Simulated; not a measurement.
# PtCs2Br6, PBE: a self-consistent calculation at fixed positions

Program: an electronic-structure code (development build), plane waves with its own PAW datasets. The cell is a known structure type with other elements put in, at an estimated volume. It was generated, and needn't be a real material.

## Input

Lengths are in Å, energies in eV and positions fractional. Keys for the starting density, mixing and convergence are left out.

```yaml
crystal:
  lattice:
    - [0.0, 5.266757, 5.266757]
    - [5.266757, 0.0, 5.266757]
    - [5.266757, 5.266757, 0.0]
  atoms:
    - { symbol: Pt, position: [0.0, 0.0, 0.0] }
    - { symbol: Cs, position: [0.25, 0.25, 0.25] }
    - { symbol: Cs, position: [0.75, 0.75, 0.75] }
    - { symbol: Br, position: [0.77, 0.23, 0.23] }
    - { symbol: Br, position: [0.23, 0.77, 0.23] }
    - { symbol: Br, position: [0.23, 0.77, 0.77] }
    - { symbol: Br, position: [0.77, 0.23, 0.77] }
    - { symbol: Br, position: [0.23, 0.23, 0.77] }
    - { symbol: Br, position: [0.77, 0.77, 0.23] }
kpoints:
  mp_grid: { grid: [3, 3, 3], shift: [0.0, 0.0, 0.0] }
magnetization:
  spin_polarized: false
scf:
  occupations: { method: methfessel_paxton, width: 0.0549 }
  lower_state_search: "off"
hamiltonian:
  pseudopotentials: { kind: paw }
  xc: pbe
basis:
  ecutwfc: 420
```

## Result

- Free energy: -40572.8032 eV per cell, -4508.0892 eV per atom (its zero depends on the PAW datasets)
- Energy extrapolated to zero smearing: -40572.8032 eV per cell
- Valence electrons: 78
- k-points at the start of the run: 4
- Spin: not polarised

Electrons near each atom are the smooth valence density's integral over a sphere (radii in Å: Pt 1.40, Cs 1.40, Br 1.40). The spheres may overlap, only waves up to 11 Å⁻¹ are summed, and the values aren't ionic charges.

| Atom | Electrons |
|---|---|
| Pt 1 | 17.24 |
| Cs 2 | 6.69 |
| Cs 3 | 6.69 |
| Br 4 | 6.14 |
| Br 5 | 6.14 |
| Br 6 | 6.14 |
| Br 7 | 6.14 |
| Br 8 | 6.14 |
| Br 9 | 6.14 |

Long-wave Fourier components of the smooth valence density, as its integral over the cell times exp(-iG·r), in electrons:

| h k l | d, Å | Re | Im |
|---|---|---|---|
| 0 1 0 | 6.082 | 19.9 | 0.00 |
| 1 0 0 | 6.082 | 19.9 | 0.00 |
| 1 1 1 | 6.082 | 19.9 | 0.00 |
| 0 0 1 | 6.082 | 19.9 | 0.00 |
| 0 1 1 | 5.267 | 13.6 | 0.00 |
| 1 0 1 | 5.267 | 13.6 | 0.00 |
| 1 1 0 | 5.267 | 13.6 | 0.00 |
| 1 -1 0 | 3.724 | 13.6 | 0.00 |
| 1 2 1 | 3.724 | 13.6 | 0.00 |
| 2 1 1 | 3.724 | 13.6 | 0.00 |
| 0 1 -1 | 3.724 | 13.6 | 0.00 |
| 1 0 -1 | 3.724 | 13.6 | 0.00 |
| 1 1 2 | 3.724 | 13.6 | 0.00 |
| 0 2 1 | 3.176 | 10.5 | 0.00 |

This state isn't known to be the ground state.
